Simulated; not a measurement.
# Bi4Nd2Au2P4Ca2, PBE: a self-consistent calculation at fixed positions

Program: an electronic-structure code (development build), plane waves with its own PAW datasets. The cell is a stack of two films. It was generated, and needn't be a real material.

## Input

Lengths are in Å, energies in eV and positions fractional. Keys for the starting density, mixing and convergence are left out.

```yaml
crystal:
  lattice:
    - [4.341258, -0.014598, -0.010449]
    - [-0.032185, 9.585693, 0.003415]
    - [-0.021899, 0.003247, 9.069311]
  atoms:
    - { symbol: Bi, position: [0.713704, 0.71682, 0.149886] }
    - { symbol: Bi, position: [0.207756, 0.071189, 0.460483] }
    - { symbol: Nd, position: [0.2058, 0.660572, 0.462772] }
    - { symbol: Nd, position: [0.715638, 0.128651, 0.139013] }
    - { symbol: Bi, position: [0.700876, 0.404852, 0.424357] }
    - { symbol: Bi, position: [0.209375, 0.396941, 0.154213] }
    - { symbol: Au, position: [0.739454, 0.899491, 0.45709] }
    - { symbol: Au, position: [0.221342, 0.900017, 0.154294] }
    - { symbol: P, position: [0.30176, 0.452291, 0.955757] }
    - { symbol: P, position: [0.812962, 0.823027, 0.894774] }
    - { symbol: P, position: [0.270445, 0.279731, 0.686549] }
    - { symbol: P, position: [0.786537, 0.188209, 0.849566] }
    - { symbol: Ca, position: [0.320697, 0.971298, 0.750642] }
    - { symbol: Ca, position: [0.784259, 0.508171, 0.74574] }
kpoints:
  mp_grid: { grid: [4, 2, 2], shift: [0.0, 0.0, 0.0] }
magnetization:
  spin_polarized: false
scf:
  occupations: { method: cold, width: 0.1071 }
  lower_state_search: "off"
hamiltonian:
  pseudopotentials: { kind: paw }
  xc: pbe
basis:
  ecutwfc: 420
```

## Result

- Free energy: -97197.1181 eV per cell, -6942.6513 eV per atom (its zero depends on the PAW datasets)
- Energy extrapolated to zero smearing: -97197.0802 eV per cell
- Valence electrons: 166
- k-points at the start of the run: 12
- Spin: not polarised

Electrons near each atom are the smooth valence density's integral over a sphere (radii in Å: Bi 1.40, Nd 1.40, Au 1.40, P 1.39, Ca 1.40). The spheres may overlap, only waves up to 11 Å⁻¹ are summed, and the values aren't ionic charges.

| Atom | Electrons |
|---|---|
| Bi 1 | 12.87 |
| Bi 2 | 12.95 |
| Nd 3 | 11.50 |
| Nd 4 | 11.52 |
| Bi 5 | 12.89 |
| Bi 6 | 13.47 |
| Au 7 | 17.91 |
| Au 8 | 17.86 |
| P 9 | 5.40 |
| P 10 | 4.29 |
| P 11 | 4.14 |
| P 12 | 4.26 |
| Ca 13 | 8.50 |
| Ca 14 | 8.45 |

Long-wave Fourier components of the smooth valence density, as its integral over the cell times exp(-iG·r), in electrons:

| h k l | d, Å | Re | Im |
|---|---|---|---|
| 0 1 0 | 9.585 | 16.7 | 10.4 |
| 0 0 1 | 9.069 | -12.5 | -34.3 |
| 0 1 1 | 6.590 | 4.43 | -9.58 |
| 0 1 -1 | 6.586 | -13.1 | 3.66 |
| 0 2 0 | 4.793 | 18.6 | 24.2 |
| 0 0 2 | 4.535 | 9.01 | -12.3 |
| 1 0 0 | 4.341 | 1.03 | 0.80 |
| 0 2 1 | 4.239 | -0.77 | 8.09 |
| 0 2 -1 | 4.236 | -22.1 | -6.42 |
| 0 1 2 | 4.100 | 8.07 | 0.68 |
| 0 1 -2 | 4.098 | 2.46 | 9.58 |
| 1 -1 0 | 3.965 | 3.24 | -9.63 |
| 1 1 0 | 3.945 | -4.37 | -6.45 |
| 1 0 -1 | 3.923 | 2.09 | -3.77 |

This state isn't known to be the ground state.
